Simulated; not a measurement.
# B3La3Pt6, r2SCAN with spin-orbit coupling: a self-consistent calculation at fixed positions

Program: an electronic-structure code (development build), plane waves with its own PAW datasets. The cell is strained, with displaced atoms. It was generated, and needn't be a real material.

## Input

Lengths are in Å, energies in eV and positions fractional. Keys for the starting density, mixing and convergence are left out.

```yaml
crystal:
  lattice:
    - [5.770894, -0.022091, 0.038132]
    - [-2.904578, 4.915728, -0.063864]
    - [0.054535, -0.073982, 7.581456]
  atoms:
    - { symbol: B, position: [0.471858, 0.000897, 0.505534] }
    - { symbol: B, position: [0.502161, 0.509416, 0.853509] }
    - { symbol: B, position: [0.983535, 0.501357, 0.146046] }
    - { symbol: La, position: [0.491201, 0.998568, 0.984634] }
    - { symbol: La, position: [0.499482, 0.525202, 0.343934] }
    - { symbol: La, position: [0.015716, 0.511449, 0.67336] }
    - { symbol: Pt, position: [0.165211, 0.330244, 0.994628] }
    - { symbol: Pt, position: [0.829756, 0.148583, 0.332155] }
    - { symbol: Pt, position: [0.678528, 0.82787, 0.669209] }
    - { symbol: Pt, position: [0.837757, 0.704537, 0.995541] }
    - { symbol: Pt, position: [0.146145, 0.843974, 0.331594] }
    - { symbol: Pt, position: [0.286224, 0.13707, 0.677356] }
kpoints:
  mp_grid: { grid: [4, 4, 3], shift: [0.5, 0.5, 0.0] }
magnetization:
  noncollinear: true
  spin_orbit: true
scf:
  occupations: { method: cold, width: 0.0311 }
hamiltonian:
  pseudopotentials: { kind: paw_fr }
  xc: r2scan
basis:
  ecutwfc: 500
```

## Result

- Free energy: -94303.9780 eV per cell, -7858.6648 eV per atom (its zero depends on the PAW datasets)
- Energy extrapolated to zero smearing: -94303.9778 eV per cell
- Valence electrons: 150
- k-points at the start of the run: 24
- Spin: spinor wavefunctions, with every site's spin moment under 0.01 μB

Electrons near each atom are the smooth valence density's integral over a sphere (radii in Å: B 1.15, La 1.40, Pt 1.40). The spheres may overlap, only waves up to 11 Å⁻¹ are summed, and the values aren't ionic charges.

| Atom | Electrons |
|---|---|
| B 1 | 3.05 |
| B 2 | 3.38 |
| B 3 | 3.04 |
| La 4 | 8.26 |
| La 5 | 8.23 |
| La 6 | 8.25 |
| Pt 7 | 17.33 |
| Pt 8 | 17.06 |
| Pt 9 | 17.19 |
| Pt 10 | 17.29 |
| Pt 11 | 17.16 |
| Pt 12 | 17.22 |

Long-wave Fourier components of the smooth valence density, as the integral over the cell of the density times exp(-iG·r), in electrons:

| h k l | d, Å | Re | Im |
|---|---|---|---|
| 0 0 1 | 7.580 | 1.78 | 2.99 |
| 1 -1 0 | 4.990 | 14.5 | 1.68 |
| 1 0 0 | 4.957 | 12.1 | -1.29 |
| 0 1 0 | 4.904 | 13.0 | 5.37 |
| 1 -1 1 | 4.210 | 9.12 | 16.5 |
| 0 1 -1 | 4.153 | -16.9 | -0.73 |
| 1 0 1 | 4.153 | 10.5 | -14.2 |
| 1 0 -1 | 4.144 | 4.49 | 13.4 |
| 1 -1 -1 | 4.128 | 8.78 | -15.0 |
| 0 1 1 | 4.082 | -17.9 | -1.07 |
| 0 0 2 | 3.790 | -1.27 | 4.14 |
| 1 -1 2 | 3.050 | 5.15 | -6.30 |
| 0 1 -2 | 3.026 | -13.3 | -0.25 |
| 1 0 2 | 3.014 | 2.21 | 7.21 |

This state isn't known to be the ground state.
